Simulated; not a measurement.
# Er2O8Bi4Cl2, PBE: a self-consistent calculation at fixed positions

Program: an electronic-structure code (development build), plane waves with its own PAW datasets. The cell is strained, with displaced atoms. It was generated, and needn't be a real material.

## Input

Lengths are in Å, energies in eV and positions fractional. Keys for the starting density, mixing and convergence are left out.

```yaml
crystal:
  lattice:
    - [7.689803, 0.00743, -0.320558]
    - [0.003715, 3.847734, -0.021914]
    - [3.474507, -0.046926, 8.544588]
  atoms:
    - { symbol: Er, position: [0.001185, 0.031912, 0.981404] }
    - { symbol: Er, position: [0.494453, 0.956633, 0.008638] }
    - { symbol: O, position: [0.331919, 0.027725, 0.85601] }
    - { symbol: O, position: [0.807886, 0.999508, 0.834286] }
    - { symbol: O, position: [0.0715, 0.483462, 0.856336] }
    - { symbol: O, position: [0.592278, 0.531941, 0.877862] }
    - { symbol: O, position: [0.167714, 0.031891, 0.133842] }
    - { symbol: O, position: [0.706098, 0.947766, 0.145317] }
    - { symbol: O, position: [0.357125, 0.539983, 0.147694] }
    - { symbol: O, position: [0.908091, 0.463294, 0.138513] }
    - { symbol: Bi, position: [0.397119, 0.469968, 0.744692] }
    - { symbol: Bi, position: [0.897627, 0.492255, 0.726012] }
    - { symbol: Bi, position: [0.097005, 0.481533, 0.297249] }
    - { symbol: Bi, position: [0.631166, 0.511065, 0.278601] }
    - { symbol: Cl, position: [0.25871, 0.05497, 0.525788] }
    - { symbol: Cl, position: [0.768931, 0.074318, 0.451935] }
kpoints:
  mp_grid: { grid: [3, 5, 2], shift: [0.5, 0.0, 0.0] }
magnetization:
  spin_polarized: false
scf:
  occupations: { method: fermi_dirac }
  lower_state_search: "off"
hamiltonian:
  pseudopotentials: { kind: paw }
  xc: pbe
basis:
  ecutwfc: 420
```

## Result

- Free energy: -80461.5912 eV per cell, -5028.8495 eV per atom (its zero depends on the PAW datasets)
- Energy extrapolated to zero smearing: -80461.0030 eV per cell
- Valence electrons: 166
- k-points at the start of the run: 16
- Spin: not polarised

Electrons near each atom are the smooth valence density's integral over a sphere (radii in Å: Er 1.40, O 0.95, Bi 1.40, Cl 1.28). The spheres may overlap, only waves up to 11 Å⁻¹ are summed, and the values aren't ionic charges.

| Atom | Electrons |
|---|---|
| Er 1 | 20.34 |
| Er 2 | 20.36 |
| O 3 | 5.80 |
| O 4 | 5.73 |
| O 5 | 5.79 |
| O 6 | 5.75 |
| O 7 | 5.65 |
| O 8 | 5.72 |
| O 9 | 5.72 |
| O 10 | 5.72 |
| Bi 11 | 12.88 |
| Bi 12 | 12.91 |
| Bi 13 | 12.80 |
| Bi 14 | 12.85 |
| Cl 15 | 6.20 |
| Cl 16 | 6.25 |

Long-wave Fourier components of the smooth valence density, as its integral over the cell times exp(-iG·r), in electrons:

| h k l | d, Å | Re | Im |
|---|---|---|---|
| 0 0 1 | 8.681 | 48.7 | 1.14 |
| 1 0 0 | 7.244 | 4.40 | 1.36 |
| 1 0 1 | 6.807 | 1.37 | -1.16 |
| 1 0 -1 | 4.819 | -4.96 | -1.31 |
| 1 0 2 | 4.444 | -5.40 | -0.59 |
| 0 0 2 | 4.341 | -4.88 | 8.57 |
| 0 1 0 | 3.848 | 2.31 | -4.88 |
| 2 0 1 | 3.835 | 2.52 | 9.75 |
| 2 0 0 | 3.622 | 24.4 | 3.99 |
| 0 1 -1 | 3.533 | 25.5 | 3.68 |
| 0 1 1 | 3.503 | 31.4 | 6.15 |
| 1 1 0 | 3.406 | -5.22 | -12.3 |
| 2 0 2 | 3.404 | 34.3 | 4.27 |
| 1 -1 0 | 3.390 | 1.71 | 10.1 |

This state isn't known to be the ground state.
